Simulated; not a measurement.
# Sn2Lu2Au2, PBE: a self-consistent calculation at fixed positions

Program: an electronic-structure code (development build), plane waves with its own PAW datasets. The cell is strained, with displaced atoms. It was generated, and needn't be a real material.

## Input

Lengths are in Å, energies in eV and positions fractional. Keys for the starting density, mixing and convergence are left out.

```yaml
crystal:
  lattice:
    - [-3.150879, 0.018283, 3.272134]
    - [3.200784, -0.133621, 3.322039]
    - [-0.151903, 6.372729, -0.115338]
  atoms:
    - { symbol: Sn, position: [0.990856, 0.979404, 0.970572] }
    - { symbol: Sn, position: [0.504333, 0.482519, 0.492073] }
    - { symbol: Lu, position: [0.983155, 0.004379, 0.490275] }
    - { symbol: Lu, position: [0.476151, 0.498259, 0.015725] }
    - { symbol: Au, position: [0.036115, 0.524214, 0.24436] }
    - { symbol: Au, position: [0.50309, 0.002145, 0.758638] }
kpoints:
  mp_grid: { grid: [4, 4, 3], shift: [0.0, 0.0, 0.0] }
magnetization:
  spin_polarized: false
scf:
  occupations: { method: fermi_dirac }
  lower_state_search: "off"
hamiltonian:
  pseudopotentials: { kind: paw }
  xc: pbe
basis:
  ecutwfc: 420
```

## Result

- Free energy: -67815.1182 eV per cell, -11302.5197 eV per atom (its zero depends on the PAW datasets)
- Energy extrapolated to zero smearing: -67815.1045 eV per cell
- Valence electrons: 116
- k-points at the start of the run: 26
- Spin: not polarised

Electrons near each atom are the smooth valence density's integral over a sphere (radii in Å: Sn 1.40, Lu 1.40, Au 1.40). The spheres may overlap, only waves up to 11 Å⁻¹ are summed, and the values aren't ionic charges.

| Atom | Electrons |
|---|---|
| Sn 1 | 12.48 |
| Sn 2 | 12.44 |
| Lu 3 | 23.01 |
| Lu 4 | 23.13 |
| Au 5 | 18.24 |
| Au 6 | 18.18 |

Long-wave Fourier components of the smooth valence density, as the integral over the cell of the density times exp(-iG·r), in electrons:

| h k l | d, Å | Re | Im |
|---|---|---|---|
| 0 0 1 | 6.364 | 1.27 | -1.99 |
| 0 1 0 | 4.604 | 0.13 | 1.52 |
| 1 0 0 | 4.539 | -0.30 | -3.13 |
| 0 1 -1 | 3.839 | -21.1 | -28.1 |
| 1 0 1 | 3.713 | -22.7 | -28.8 |
| 1 0 -1 | 3.679 | -15.4 | 19.3 |
| 0 1 1 | 3.630 | -17.0 | 32.4 |
| 1 1 0 | 3.295 | 29.0 | 11.8 |
| 0 0 2 | 3.182 | 27.1 | 3.07 |
| 1 -1 0 | 3.173 | 27.6 | 4.01 |
| 1 1 -1 | 2.969 | -5.49 | 4.85 |
| 1 -1 1 | 2.895 | 0.07 | -0.97 |
| 1 1 1 | 2.885 | 2.49 | -0.12 |
| 1 -1 -1 | 2.787 | -2.26 | 2.23 |

This state isn't known to be the ground state.
